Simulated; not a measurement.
# Pr2Pd2Rb2Pt6, PBE: a self-consistent calculation at fixed positions

Program: an electronic-structure code (development build), plane waves with its own PAW datasets. The cell is disordered. It was generated, and needn't be a real material.

## Input

Lengths are in Å, energies in eV and positions fractional. Keys for the starting density, mixing and convergence are left out.

```yaml
crystal:
  lattice:
    - [6.828601, 1.238218, 0.01892]
    - [0.026421, 6.211604, 1.655656]
    - [0.151934, 0.294529, 6.334647]
  atoms:
    - { symbol: Pr, position: [0.425186, 0.918342, 0.000323] }
    - { symbol: Pr, position: [0.662913, 0.44712, 0.32196] }
    - { symbol: Pd, position: [0.061993, 0.522061, 0.296434] }
    - { symbol: Pd, position: [0.098716, 0.224822, 0.102673] }
    - { symbol: Rb, position: [0.765483, 0.496774, 0.804781] }
    - { symbol: Rb, position: [0.038146, 0.87711, 0.51455] }
    - { symbol: Pt, position: [0.489017, 0.817542, 0.46865] }
    - { symbol: Pt, position: [0.343283, 0.207626, 0.404189] }
    - { symbol: Pt, position: [0.344912, 0.476973, 0.61321] }
    - { symbol: Pt, position: [0.388716, 0.41145, 0.012915] }
    - { symbol: Pt, position: [0.829752, 0.883082, 0.111236] }
    - { symbol: Pt, position: [0.116551, 0.210692, 0.713581] }
kpoints:
  mp_grid: { grid: [3, 3, 3], shift: [0.0, 0.5, 0.5] }
magnetization:
  spin_polarized: false
scf:
  occupations: { method: fermi_dirac, width: 0.0263 }
  lower_state_search: "off"
hamiltonian:
  pseudopotentials: { kind: paw }
  xc: pbe
basis:
  ecutwfc: 420
```

## Result

- Free energy: -109484.8747 eV per cell, -9123.7396 eV per atom (its zero depends on the PAW datasets)
- Energy extrapolated to zero smearing: -109484.8205 eV per cell
- Valence electrons: 188
- k-points at the start of the run: 14
- Spin: not polarised

Electrons near each atom are the smooth valence density's integral over a sphere (radii in Å: Pr 1.40, Pd 1.40, Rb 1.40, Pt 1.40). The spheres may overlap, only waves up to 11 Å⁻¹ are summed, and the values aren't ionic charges.

| Atom | Electrons |
|---|---|
| Pr 1 | 10.46 |
| Pr 2 | 10.58 |
| Pd 3 | 17.51 |
| Pd 4 | 17.59 |
| Rb 5 | 7.64 |
| Rb 6 | 7.64 |
| Pt 7 | 17.18 |
| Pt 8 | 17.52 |
| Pt 9 | 17.40 |
| Pt 10 | 17.24 |
| Pt 11 | 16.86 |
| Pt 12 | 17.25 |

Long-wave Fourier components of the smooth valence density, as its integral over the cell times exp(-iG·r), in electrons:

| h k l | d, Å | Re | Im |
|---|---|---|---|
| 1 0 0 | 6.829 | -5.36 | -40.9 |
| 0 0 1 | 6.046 | -6.88 | -24.7 |
| 0 1 0 | 6.034 | -18.9 | -23.1 |
| 0 1 1 | 5.108 | 14.1 | -8.74 |
| 1 1 0 | 4.974 | -31.3 | -3.08 |
| 1 0 -1 | 4.573 | 4.73 | 19.8 |
| 1 0 1 | 4.482 | 20.7 | 7.36 |
| 1 1 1 | 4.375 | 13.5 | 22.4 |
| 1 -1 0 | 4.174 | 42.3 | 21.5 |
| 1 -1 -1 | 3.855 | 18.3 | -2.77 |
| 0 1 -1 | 3.744 | 1.55 | -7.21 |
| 1 1 -1 | 3.465 | -10.8 | -12.4 |
| 2 0 0 | 3.414 | 13.6 | 11.1 |
| 2 1 0 | 3.223 | -7.87 | 13.0 |

This state isn't known to be the ground state.
